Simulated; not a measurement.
# F8Li4Cs4, a composed functional: a self-consistent calculation at fixed positions

Program: an electronic-structure code (development build), plane waves with its own PAW datasets. The cell matches entry 4343820 of the Crystallography Open Database, at 0.978 times its volume per atom.

## Input

Lengths are in Å, energies in eV and positions fractional. Keys for the starting density, mixing and convergence are left out.

```yaml
crystal:
  lattice:
    - [5.965879, 0.0, 0.0]
    - [2.982939, -5.777273, 0.0]
    - [0.114791, 0.0, -8.119134]
  atoms:
    - { symbol: F, position: [0.663, 0.674, 0.75] }
    - { symbol: F, position: [0.337, 0.326, 0.25] }
    - { symbol: Li, position: [0.459, 0.582, 0.638] }
    - { symbol: Li, position: [0.959, 0.582, 0.862] }
    - { symbol: Li, position: [0.541, 0.418, 0.362] }
    - { symbol: Li, position: [0.041, 0.418, 0.138] }
    - { symbol: Cs, position: [0.6617, 0.1822, 0.9275] }
    - { symbol: Cs, position: [0.1561, 0.1822, 0.5725] }
    - { symbol: Cs, position: [0.3383, 0.8178, 0.0725] }
    - { symbol: Cs, position: [0.8439, 0.8178, 0.4275] }
    - { symbol: F, position: [0.151, 0.698, 0.75] }
    - { symbol: F, position: [0.849, 0.302, 0.25] }
    - { symbol: F, position: [0.601, 0.286, 0.577] }
    - { symbol: F, position: [0.113, 0.286, 0.923] }
    - { symbol: F, position: [0.399, 0.714, 0.423] }
    - { symbol: F, position: [0.887, 0.714, 0.077] }
kpoints:
  mp_grid: { grid: [4, 3, 3], shift: [0.0, 0.0, 0.0] }
magnetization:
  spin_polarized: false
scf:
  occupations: { method: tetrahedron }
  lower_state_search: "off"
hamiltonian:
  pseudopotentials: { kind: paw }
  xc: { exchange: r2scan, correlation: pbe }
basis:
  ecutwfc: 500
```

## Result

- Free energy: -30065.2930 eV per cell, -1879.0808 eV per atom (its zero depends on the PAW datasets)
- Valence electrons: 104
- k-points at the start of the run: 19
- Spin: not polarised

Electrons near each atom are the smooth valence density's integral over a sphere (radii in Å: F 0.96, Li 1.40, Cs 1.40). The spheres may overlap, only waves up to 11 Å⁻¹ are summed, and the values aren't ionic charges.

| Atom | Electrons |
|---|---|
| F 1 | 6.76 |
| F 2 | 6.76 |
| Li 3 | 4.36 |
| Li 4 | 4.36 |
| Li 5 | 4.36 |
| Li 6 | 4.36 |
| Cs 7 | 6.71 |
| Cs 8 | 6.71 |
| Cs 9 | 6.71 |
| Cs 10 | 6.71 |
| F 11 | 6.75 |
| F 12 | 6.75 |
| F 13 | 6.78 |
| F 14 | 6.78 |
| F 15 | 6.78 |
| F 16 | 6.78 |

Long-wave Fourier components of the smooth valence density, as its integral over the cell times exp(-iG·r), in electrons:

| h k l | d, Å | Re | Im |
|---|---|---|---|
| 0 1 0 | 5.777 | -14.5 | 0.00 |
| 1 0 0 | 5.301 | 0.58 | 0.00 |
| 1 1 0 | 5.301 | 0.58 | 0.00 |
| 0 1 1 | 4.707 | -6.82 | 0.00 |
| 0 1 -1 | 4.707 | 6.82 | 0.00 |
| 1 0 1 | 4.464 | 13.1 | 0.00 |
| 1 1 1 | 4.464 | -13.1 | 0.00 |
| 1 0 -1 | 4.413 | 13.6 | 0.00 |
| 1 1 -1 | 4.413 | -13.6 | 0.00 |
| 0 0 2 | 4.060 | -0.75 | 0.00 |
| 0 1 2 | 3.321 | 11.0 | 0.00 |
| 0 1 -2 | 3.321 | 11.0 | 0.00 |
| 1 0 2 | 3.243 | -0.10 | 0.00 |
| 1 1 2 | 3.243 | -0.10 | 0.00 |

This state isn't known to be the ground state.
